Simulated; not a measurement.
# OH2, a composed functional: a self-consistent calculation at fixed positions

Program: an electronic-structure code (development build), plane waves with its own PAW datasets. The system is an isolated atom, molecule or cluster in a periodic box.

## Input

Lengths are in Å, energies in eV and positions fractional. Keys for the starting density, mixing and convergence are left out.

```yaml
crystal:
  lattice:
    - [9.584623, 0.0, 0.0]
    - [0.0, 9.987027, 0.0]
    - [0.0, 0.0, 9.736278]
  atoms:
    - { symbol: O, position: [0.476456501, 0.498221745, 0.45581258] }
    - { symbol: H, position: [0.463024781, 0.555631706, 0.54418742] }
    - { symbol: H, position: [0.536975219, 0.444368294, 0.458739355] }
kpoints:
  mp_grid: { grid: [1, 1, 1], shift: [0.0, 0.0, 0.0] }
magnetization:
  spin_polarized: false
scf:
  occupations: { method: fermi_dirac }
  lower_state_search: "off"
hamiltonian:
  pseudopotentials: { kind: paw }
  xc: { exchange: { pbe: 0.57, rpw86: 0.43 }, correlation: lda }
basis:
  ecutwfc: 420
```

## Result

- Free energy: -609.6756 eV per cell, -203.2252 eV per atom (its zero depends on the PAW datasets)
- Energy extrapolated to zero smearing: -609.6756 eV per cell
- Valence electrons: 8
- k-points at the start of the run: 1
- Spin: not polarised

Electrons near each atom are the smooth valence density's integral over a sphere (radii in Å: O 0.95, H 0.66). The spheres may overlap, only waves up to 11 Å⁻¹ are summed, and the values aren't ionic charges.

| Atom | Electrons |
|---|---|
| O 1 | 6.07 |
| H 2 | 0.87 |
| H 3 | 1.64 |

Long-wave Fourier components of the smooth valence density, as its integral over the cell times exp(-iG·r), in electrons:

| h k l | d, Å | Re | Im |
|---|---|---|---|
| 0 1 0 | 9.987 | -7.65 | -0.06 |
| 0 0 1 | 9.736 | -7.41 | -1.75 |
| 1 0 0 | 9.585 | -7.59 | -0.95 |
| 0 1 1 | 6.972 | 6.99 | 1.75 |
| 0 1 -1 | 6.972 | 7.19 | -1.62 |
| 1 1 0 | 6.915 | 7.30 | 0.98 |
| 1 -1 0 | 6.915 | 7.21 | 0.86 |
| 1 0 1 | 6.830 | 6.85 | 2.54 |
| 1 0 -1 | 6.830 | 7.22 | -0.78 |
| 1 1 1 | 5.638 | -6.50 | -2.51 |
| 1 1 -1 | 5.638 | -7.05 | 0.69 |
| 1 -1 1 | 5.638 | -6.60 | -2.40 |
| 1 -1 -1 | 5.638 | -6.78 | 0.82 |
| 0 2 0 | 4.994 | 6.71 | 0.12 |

This state isn't known to be the ground state.
